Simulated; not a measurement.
# Lu4Mg4Pt3O3, r2SCAN: a self-consistent calculation at fixed positions

Program: an electronic-structure code (development build), plane waves with its own PAW datasets. The cell is a stack of two films. It was generated, and needn't be a real material.

## Input

Lengths are in Å, energies in eV and positions fractional. Keys for the starting density, mixing and convergence are left out.

```yaml
crystal:
  lattice:
    - [3.609025, 0.017341, 0.001669]
    - [0.017341, 3.603884, -0.017665]
    - [0.010666, -0.112866, 23.1314]
  atoms:
    - { symbol: Lu, position: [0.462814, 0.029169, 0.119393] }
    - { symbol: Lu, position: [0.422594, 0.967884, 0.284641] }
    - { symbol: Lu, position: [0.509478, 0.978717, 0.451413] }
    - { symbol: Lu, position: [0.451195, 0.973033, 0.605926] }
    - { symbol: Mg, position: [0.949943, 0.558036, 0.044272] }
    - { symbol: Mg, position: [0.888416, 0.548317, 0.198556] }
    - { symbol: Mg, position: [0.885542, 0.597596, 0.357407] }
    - { symbol: Mg, position: [0.014905, 0.518081, 0.531058] }
    - { symbol: Pt, position: [0.04472, 0.342645, 0.705006] }
    - { symbol: Pt, position: [0.583638, 0.799988, 0.81171] }
    - { symbol: Pt, position: [0.121422, 0.357771, 0.934941] }
    - { symbol: O, position: [0.611566, 0.841581, 0.721305] }
    - { symbol: O, position: [0.133339, 0.369808, 0.810253] }
    - { symbol: O, position: [0.583043, 0.772736, 0.909769] }
kpoints:
  mp_grid: { grid: [5, 5, 1], shift: [0.0, 0.5, 0.0] }
magnetization:
  spin_polarized: false
scf:
  occupations: { method: fermi_dirac }
  lower_state_search: "off"
hamiltonian:
  pseudopotentials: { kind: paw }
  xc: r2scan
basis:
  ecutwfc: 500
```

## Result

- Free energy: -105984.1138 eV per cell, -7570.2938 eV per atom (its zero depends on the PAW datasets)
- Energy extrapolated to zero smearing: -105983.9222 eV per cell
- Valence electrons: 212
- k-points at the start of the run: 13
- Spin: not polarised

Electrons near each atom are the smooth valence density's integral over a sphere (radii in Å: Lu 1.40, Mg 1.40, Pt 1.40, O 0.95). The spheres may overlap, only waves up to 11 Å⁻¹ are summed, and the values aren't ionic charges.

| Atom | Electrons |
|---|---|
| Lu 1 | 22.86 |
| Lu 2 | 22.84 |
| Lu 3 | 22.79 |
| Lu 4 | 22.72 |
| Mg 5 | 8.95 |
| Mg 6 | 9.02 |
| Mg 7 | 9.07 |
| Mg 8 | 9.10 |
| Pt 9 | 16.53 |
| Pt 10 | 16.51 |
| Pt 11 | 16.48 |
| O 12 | 5.45 |
| O 13 | 5.37 |
| O 14 | 5.36 |

Long-wave Fourier components of the smooth valence density, as its integral over the cell times exp(-iG·r), in electrons:

| h k l | d, Å | Re | Im |
|---|---|---|---|
| 0 0 1 | 23.131 | -9.28 | 4.17 |
| 0 0 2 | 11.565 | -9.82 | -5.87 |
| 0 0 3 | 7.710 | -6.04 | -0.96 |
| 0 0 4 | 5.783 | -8.17 | -2.31 |
| 0 0 5 | 4.626 | -20.5 | -1.89 |
| 0 0 6 | 3.855 | -20.1 | 45.4 |
| 1 0 0 | 3.609 | -39.3 | -10.1 |
| 0 1 0 | 3.604 | 34.8 | 13.2 |
| 1 0 1 | 3.566 | 20.8 | 14.0 |
| 0 1 -1 | 3.566 | -31.6 | 10.6 |
| 1 0 -1 | 3.565 | 17.3 | -16.0 |
| 0 1 1 | 3.555 | -19.2 | -26.6 |
| 0 1 -2 | 3.450 | 7.90 | 8.74 |
| 1 0 2 | 3.446 | -1.78 | 2.33 |

This state isn't known to be the ground state.
